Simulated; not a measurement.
# Al2HgSe4, PBEsol with spin-orbit coupling: a self-consistent calculation at fixed positions

Program: an electronic-structure code (development build), plane waves with its own PAW datasets. The cell is strained, with displaced atoms. It was generated, and needn't be a real material.

## Input

Lengths are in Å, energies in eV and positions fractional. Keys for the starting density, mixing and convergence are left out.

```yaml
crystal:
  lattice:
    - [0.060997, 5.697844, -0.05704]
    - [5.664119, 0.060997, -0.007472]
    - [2.869588, 2.933083, -5.209195]
  atoms:
    - { symbol: Al, position: [0.693193, 0.259745, 0.505171] }
    - { symbol: Hg, position: [0.069485, 0.99351, 0.02695] }
    - { symbol: Se, position: [0.41903, 0.430438, 0.692721] }
    - { symbol: Se, position: [0.581828, 0.166393, 0.262733] }
    - { symbol: Se, position: [0.831157, 0.912799, 0.722326] }
    - { symbol: Se, position: [0.148033, 0.612886, 0.284136] }
    - { symbol: Al, position: [0.473373, 0.474326, 0.012684] }
kpoints:
  mp_grid: { grid: [4, 4, 4], shift: [0.0, 0.0, 0.0] }
magnetization:
  noncollinear: true
  spin_orbit: true
scf:
  occupations: { method: fermi_dirac }
hamiltonian:
  pseudopotentials: { kind: paw_fr }
  xc: pbesol
basis:
  ecutwfc: 420
```

## Result

- Free energy: -36456.4807 eV per cell, -5208.0687 eV per atom (its zero depends on the PAW datasets)
- Energy extrapolated to zero smearing: -36456.4806 eV per cell
- Valence electrons: 90
- k-points at the start of the run: 36
- Spin: spinor wavefunctions, with every site's spin moment under 0.01 μB

Electrons near each atom are the smooth valence density's integral over a sphere (radii in Å: Al 1.40, Hg 1.40, Se 1.40). The spheres may overlap, only waves up to 11 Å⁻¹ are summed, and the values aren't ionic charges.

| Atom | Electrons |
|---|---|
| Al 1 | 2.93 |
| Hg 2 | 18.72 |
| Se 3 | 15.39 |
| Se 4 | 15.31 |
| Se 5 | 15.13 |
| Se 6 | 15.29 |
| Al 7 | 2.54 |

Long-wave Fourier components of the smooth valence density, as its integral over the cell times exp(-iG·r), in electrons:

| h k l | d, Å | Re | Im |
|---|---|---|---|
| 0 0 1 | 5.176 | 5.12 | -3.55 |
| 1 0 1 | 5.034 | 5.17 | -9.64 |
| 0 1 1 | 4.973 | 14.2 | 2.44 |
| 0 1 0 | 4.963 | 10.7 | -2.67 |
| 1 0 0 | 4.948 | 3.87 | -4.64 |
| 1 1 1 | 4.060 | 12.9 | -12.0 |
| 1 -1 0 | 3.974 | 13.7 | -3.87 |
| 1 1 2 | 3.220 | 9.27 | -51.9 |
| 1 -1 1 | 3.171 | -0.62 | 31.8 |
| 1 1 0 | 3.170 | 20.0 | 38.4 |
| 1 -1 -1 | 3.133 | 20.2 | -45.3 |
| 1 0 2 | 2.978 | 16.5 | -4.95 |
| 0 1 2 | 2.950 | 9.59 | -2.07 |
| 0 1 -1 | 2.944 | 18.4 | 0.23 |

This state isn't known to be the ground state.
